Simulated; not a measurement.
# Sn2Er2Cl4, r2SCAN: a self-consistent calculation at fixed positions

Program: an electronic-structure code (development build), plane waves with its own PAW datasets. The cell is a known structure type with other elements put in, then strained and with its atoms displaced. It was generated, and needn't be a real material.

## Input

Lengths are in Å, energies in eV and positions fractional. Keys for the starting density, mixing and convergence are left out.

```yaml
crystal:
  lattice:
    - [2.384742, 4.126158, 0.05492]
    - [-2.352441, 4.107509, -0.022716]
    - [0.154289, 0.036951, 9.623918]
  atoms:
    - { symbol: Sn, position: [0.050428, 0.942168, 0.99846] }
    - { symbol: Sn, position: [0.017784, 0.978587, 0.496495] }
    - { symbol: Er, position: [0.345445, 0.351225, 0.244011] }
    - { symbol: Er, position: [0.67158, 0.683022, 0.748857] }
    - { symbol: Cl, position: [0.345133, 0.292668, 0.584552] }
    - { symbol: Cl, position: [0.658343, 0.708081, 0.093527] }
    - { symbol: Cl, position: [0.345196, 0.310757, 0.879447] }
    - { symbol: Cl, position: [0.693716, 0.659476, 0.405709] }
kpoints:
  mp_grid: { grid: [5, 5, 2], shift: [0.5, 0.5, 0.0] }
magnetization:
  spin_polarized: false
scf:
  occupations: { method: fermi_dirac, width: 0.0172 }
  lower_state_search: standard
hamiltonian:
  pseudopotentials: { kind: paw }
  xc: r2scan
basis:
  ecutwfc: 500
```

## Result

- Free energy: -40611.9285 eV per cell, -5076.4911 eV per atom (its zero depends on the PAW datasets)
- Energy extrapolated to zero smearing: -40611.8874 eV per cell
- Valence electrons: 100
- k-points at the start of the run: 26
- Spin: not polarised

Electrons near each atom are the smooth valence density's integral over a sphere (radii in Å: Sn 1.40, Er 1.40, Cl 1.28). The spheres may overlap, only waves up to 11 Å⁻¹ are summed, and the values aren't ionic charges.

| Atom | Electrons |
|---|---|
| Sn 1 | 12.18 |
| Sn 2 | 12.16 |
| Er 3 | 19.90 |
| Er 4 | 19.91 |
| Cl 5 | 6.30 |
| Cl 6 | 6.29 |
| Cl 7 | 6.30 |
| Cl 8 | 6.29 |

Long-wave Fourier components of the smooth valence density, as its integral over the cell times exp(-iG·r), in electrons:

| h k l | d, Å | Re | Im |
|---|---|---|---|
| 0 0 1 | 9.620 | -0.23 | 0.39 |
| 0 0 2 | 4.810 | -7.52 | -0.23 |
| 1 0 0 | 4.118 | -7.55 | -2.81 |
| 1 1 0 | 4.117 | -7.56 | 3.61 |
| 0 1 0 | 4.091 | -4.30 | 6.43 |
| 1 0 1 | 3.831 | -20.4 | -1.88 |
| 0 1 -1 | 3.798 | 18.7 | -0.53 |
| 1 1 1 | 3.795 | 20.7 | -3.98 |
| 1 1 -1 | 3.774 | -20.0 | 5.68 |
| 1 0 -1 | 3.743 | 18.0 | -2.93 |
| 0 1 1 | 3.732 | -18.6 | 5.87 |
| 0 0 3 | 3.207 | -3.71 | -1.16 |
| 1 0 2 | 3.179 | 29.1 | -1.91 |
| 0 1 -2 | 3.154 | 29.6 | 3.26 |

This state isn't known to be the ground state.
